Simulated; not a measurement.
# Nd2F4V, r2SCAN: a self-consistent calculation at fixed positions

Program: an electronic-structure code (development build), plane waves with its own PAW datasets. The cell is a known structure type with other elements put in, at an estimated volume. It was generated, and needn't be a real material.

## Input

Lengths are in Å, energies in eV and positions fractional. Keys for the starting density, mixing and convergence are left out.

```yaml
crystal:
  lattice:
    - [0.0, 3.883435, 0.0]
    - [3.883435, 0.0, 0.0]
    - [1.941718, 1.941718, -6.198023]
  atoms:
    - { symbol: Nd, position: [0.356, 0.356, 0.288] }
    - { symbol: Nd, position: [0.644, 0.644, 0.712] }
    - { symbol: F, position: [0.5, 0.0, 0.0] }
    - { symbol: F, position: [0.0, 0.5, 0.0] }
    - { symbol: V, position: [0.0, 0.0, 0.0] }
    - { symbol: F, position: [0.166, 0.166, 0.668] }
    - { symbol: F, position: [0.834, 0.834, 0.332] }
kpoints:
  mp_grid: { grid: [5, 5, 3], shift: [0.5, 0.5, 0.5] }
magnetization:
  spin_polarized: false
scf:
  occupations: { method: fermi_dirac }
hamiltonian:
  pseudopotentials: { kind: paw }
  xc: r2scan
basis:
  ecutwfc: 500
```

## Result

- Free energy: -20845.2527 eV per cell, -2977.8932 eV per atom (its zero depends on the PAW datasets)
- Energy extrapolated to zero smearing: -20844.9549 eV per cell
- Valence electrons: 69
- k-points at the start of the run: 38 (the crystal's symmetry wasn't imposed)
- Spin: not polarised

Electrons near each atom are the smooth valence density's integral over a sphere (radii in Å: Nd 1.40, F 0.96, V 1.40). The spheres may overlap, only waves up to 11 Å⁻¹ are summed, and the values aren't ionic charges.

| Atom | Electrons |
|---|---|
| Nd 1 | 11.69 |
| Nd 2 | 11.69 |
| F 3 | 6.86 |
| F 4 | 6.86 |
| V 5 | 13.22 |
| F 6 | 6.76 |
| F 7 | 6.76 |

Long-wave Fourier components of the smooth valence density, as its integral over the cell times exp(-iG·r), in electrons:

| h k l | d, Å | Re | Im |
|---|---|---|---|
| 0 0 1 | 6.198 | 12.7 | 0.00 |
| 0 1 1 | 3.706 | 5.28 | -0.01 |
| 1 0 1 | 3.706 | 5.28 | -0.01 |
| 0 1 0 | 3.706 | 5.28 | -0.01 |
| 1 0 0 | 3.706 | 5.28 | -0.01 |
| 0 0 2 | 3.099 | 1.83 | 0.00 |
| 0 1 2 | 2.830 | 8.78 | 0.02 |
| 1 0 2 | 2.830 | 8.78 | 0.02 |
| 0 1 -1 | 2.830 | 8.78 | 0.02 |
| 1 0 -1 | 2.830 | 8.78 | 0.02 |
| 1 -1 0 | 2.746 | 19.8 | 0.00 |
| 1 1 1 | 2.746 | 19.7 | 0.02 |
| 1 1 2 | 2.511 | -9.42 | 0.01 |
| 1 -1 1 | 2.511 | -9.43 | 0.00 |

This state isn't known to be the ground state.
